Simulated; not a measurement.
# Fe2K5O6Cd, r2SCAN: a self-consistent calculation at fixed positions

Program: an electronic-structure code (development build), plane waves with its own PAW datasets. The cell is a crystal's, with a point defect. It was generated, and needn't be a real material.

## Input

Lengths are in Å, energies in eV and positions fractional. Keys for the starting density, mixing and convergence are left out.

```yaml
crystal:
  lattice:
    - [3.611678, 5.554918, -0.023014]
    - [3.659894, -5.585842, -0.081437]
    - [1.507852, -0.03945, -6.540012]
  atoms:
    - { symbol: Fe, position: [0.168513, 0.171708, 0.856399] }
    - { symbol: Fe, position: [0.832803, 0.832387, 0.149165] }
    - { symbol: K, position: [0.372535, 0.377354, 0.349388] }
    - { symbol: K, position: [0.63231, 0.637405, 0.649118] }
    - { symbol: K, position: [0.192953, 0.813714, 0.501671] }
    - { symbol: K, position: [0.800785, 0.186594, 0.496938] }
    - { symbol: O, position: [0.424568, 0.14913, 0.736712] }
    - { symbol: O, position: [0.835516, 0.569098, 0.269177] }
    - { symbol: O, position: [0.558389, 0.839124, 0.267199] }
    - { symbol: O, position: [0.15098, 0.427461, 0.730313] }
    - { symbol: K, position: [0.254249, 0.733937, 0.004937] }
    - { symbol: Cd, position: [0.739518, 0.259407, 0.998618] }
    - { symbol: O, position: [0.894638, 0.900856, 0.842091] }
    - { symbol: O, position: [0.099165, 0.099153, 0.16554] }
kpoints:
  mp_grid: { grid: [3, 3, 3], shift: [0.5, 0.5, 0.0] }
magnetization:
  spin_polarized: false
scf:
  occupations: { method: fermi_dirac }
  lower_state_search: "off"
hamiltonian:
  pseudopotentials: { kind: paw }
  xc: r2scan
basis:
  ecutwfc: 500
```

## Result

- Free energy: -28362.9242 eV per cell, -2025.9232 eV per atom (its zero depends on the PAW datasets)
- Energy extrapolated to zero smearing: -28362.7800 eV per cell
- Valence electrons: 133
- k-points at the start of the run: 14
- Spin: not polarised

Electrons near each atom are the smooth valence density's integral over a sphere (radii in Å: Fe 1.40, K 1.40, O 0.95, Cd 1.40). The spheres may overlap, only waves up to 11 Å⁻¹ are summed, and the values aren't ionic charges.

| Atom | Electrons |
|---|---|
| Fe 1 | 16.19 |
| Fe 2 | 16.19 |
| K 3 | 7.88 |
| K 4 | 7.88 |
| K 5 | 7.85 |
| K 6 | 7.85 |
| O 7 | 5.57 |
| O 8 | 5.58 |
| O 9 | 5.57 |
| O 10 | 5.58 |
| K 11 | 7.86 |
| Cd 12 | 18.61 |
| O 13 | 5.57 |
| O 14 | 5.57 |

Long-wave Fourier components of the smooth valence density, as its integral over the cell times exp(-iG·r), in electrons:

| h k l | d, Å | Re | Im |
|---|---|---|---|
| 0 0 1 | 6.517 | 22.8 | -0.65 |
| 0 1 0 | 5.981 | 13.0 | -10.0 |
| 1 0 0 | 5.949 | 12.5 | 10.5 |
| 1 -1 0 | 5.570 | 15.2 | -0.75 |
| 0 1 1 | 4.948 | 31.6 | -10.5 |
| 1 0 1 | 4.896 | 31.6 | 10.1 |
| 1 -1 -1 | 4.256 | 1.58 | -0.71 |
| 1 -1 1 | 4.213 | 1.08 | -1.72 |
| 1 0 -1 | 4.020 | -6.04 | 8.84 |
| 0 1 -1 | 4.011 | -7.56 | -10.4 |
| 1 1 0 | 3.531 | 4.50 | -0.17 |
| 1 1 1 | 3.471 | 12.3 | -1.16 |
| 1 -2 0 | 3.295 | 9.61 | -9.31 |
| 2 -1 0 | 3.279 | 10.9 | -8.42 |

This state isn't known to be the ground state.
